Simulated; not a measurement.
# H4Cl4F6Cr2, a composed functional: a self-consistent calculation at fixed positions

Program: an electronic-structure code (development build), plane waves with its own PAW datasets. The cell is a slab in vacuum. It was generated, and needn't be a real material.

## Input

Lengths are in Å, energies in eV and positions fractional. Keys for the starting density, mixing and convergence are left out.

```yaml
crystal:
  lattice:
    - [3.865647, 0.0, 0.0]
    - [0.035563, 6.892774, 0.0]
    - [0.0, 0.0, 25.10516006]
  atoms:
    - { symbol: H, position: [0.191472, 0.046388, 0.56342687] }
    - { symbol: H, position: [0.751895, 0.540622, 0.66142419] }
    - { symbol: H, position: [0.198024, 0.046765, 0.47864875] }
    - { symbol: H, position: [0.77758, 0.542587, 0.38233277] }
    - { symbol: Cl, position: [0.212908, 0.202809, 0.61296924] }
    - { symbol: Cl, position: [0.726534, 0.699587, 0.61087993] }
    - { symbol: Cl, position: [0.217026, 0.205813, 0.4302346] }
    - { symbol: Cl, position: [0.753137, 0.700169, 0.42979838] }
    - { symbol: F, position: [0.734572, 0.221237, 0.5220095] }
    - { symbol: F, position: [0.249569, 0.718663, 0.33998019] }
    - { symbol: F, position: [0.247735, 0.493723, 0.52106096] }
    - { symbol: F, position: [0.730255, 0.982945, 0.33857581] }
    - { symbol: F, position: [0.227531, 0.931041, 0.52079107] }
    - { symbol: F, position: [0.737489, 0.416429, 0.33938157] }
    - { symbol: Cr, position: [0.321035, 0.256894, 0.52095033] }
    - { symbol: Cr, position: [0.680228, 0.750035, 0.33945218] }
kpoints:
  mp_grid: { grid: [5, 3, 1], shift: [0.0, 0.5, 0.0] }
magnetization:
  spin_polarized: false
scf:
  occupations: { method: fermi_dirac }
  lower_state_search: "off"
hamiltonian:
  pseudopotentials: { kind: paw }
  xc: { exchange: { pbe: 0.65, slater: 0.35 }, correlation: pbesol }
efield:
  axis: 3
  dipole_correction: true
  amplitude: -0.087
basis:
  ecutwfc: 420
```

## Result

- Free energy: -15830.8508 eV per cell, -989.4282 eV per atom (its zero depends on the PAW datasets)
- Energy extrapolated to zero smearing: -15830.5280 eV per cell
- Valence electrons: 102
- k-points at the start of the run: 8
- Spin: not polarised

Electrons near each atom are the smooth valence density's integral over a sphere (radii in Å: H 0.66, Cl 1.28, F 0.96, Cr 1.40). The spheres may overlap, only waves up to 11 Å⁻¹ are summed, and the values aren't ionic charges.

| Atom | Electrons |
|---|---|
| H 1 | 0.59 |
| H 2 | 0.46 |
| H 3 | 0.61 |
| H 4 | 0.59 |
| Cl 5 | 6.19 |
| Cl 6 | 6.03 |
| Cl 7 | 6.18 |
| Cl 8 | 6.20 |
| F 9 | 6.82 |
| F 10 | 6.76 |
| F 11 | 6.72 |
| F 12 | 6.75 |
| F 13 | 6.65 |
| F 14 | 6.59 |
| Cr 15 | 15.42 |
| Cr 16 | 15.09 |

Long-wave Fourier components of the smooth valence density, as its integral over the cell times exp(-iG·r), in electrons:

| h k l | d, Å | Re | Im |
|---|---|---|---|
| 0 0 1 | 25.105 | -79.3 | -21.4 |
| 0 0 2 | 12.553 | 30.3 | 18.6 |
| 0 0 3 | 8.368 | 6.19 | 7.64 |
| 0 1 0 | 6.893 | -0.84 | -0.37 |
| 0 1 1 | 6.647 | 16.0 | 8.42 |
| 0 1 -1 | 6.647 | -15.8 | 7.22 |
| 0 0 4 | 6.276 | -6.79 | -33.3 |
| 0 1 2 | 6.042 | -17.4 | -23.8 |
| 0 1 -2 | 6.042 | 20.3 | -21.8 |
| 0 1 3 | 5.320 | 5.83 | 31.4 |
| 0 1 -3 | 5.320 | -10.8 | 29.4 |
| 0 0 5 | 5.021 | -17.6 | 35.4 |
| 0 1 4 | 4.641 | 5.92 | -23.6 |
| 0 1 -4 | 4.641 | -1.52 | -22.5 |

This state isn't known to be the ground state.
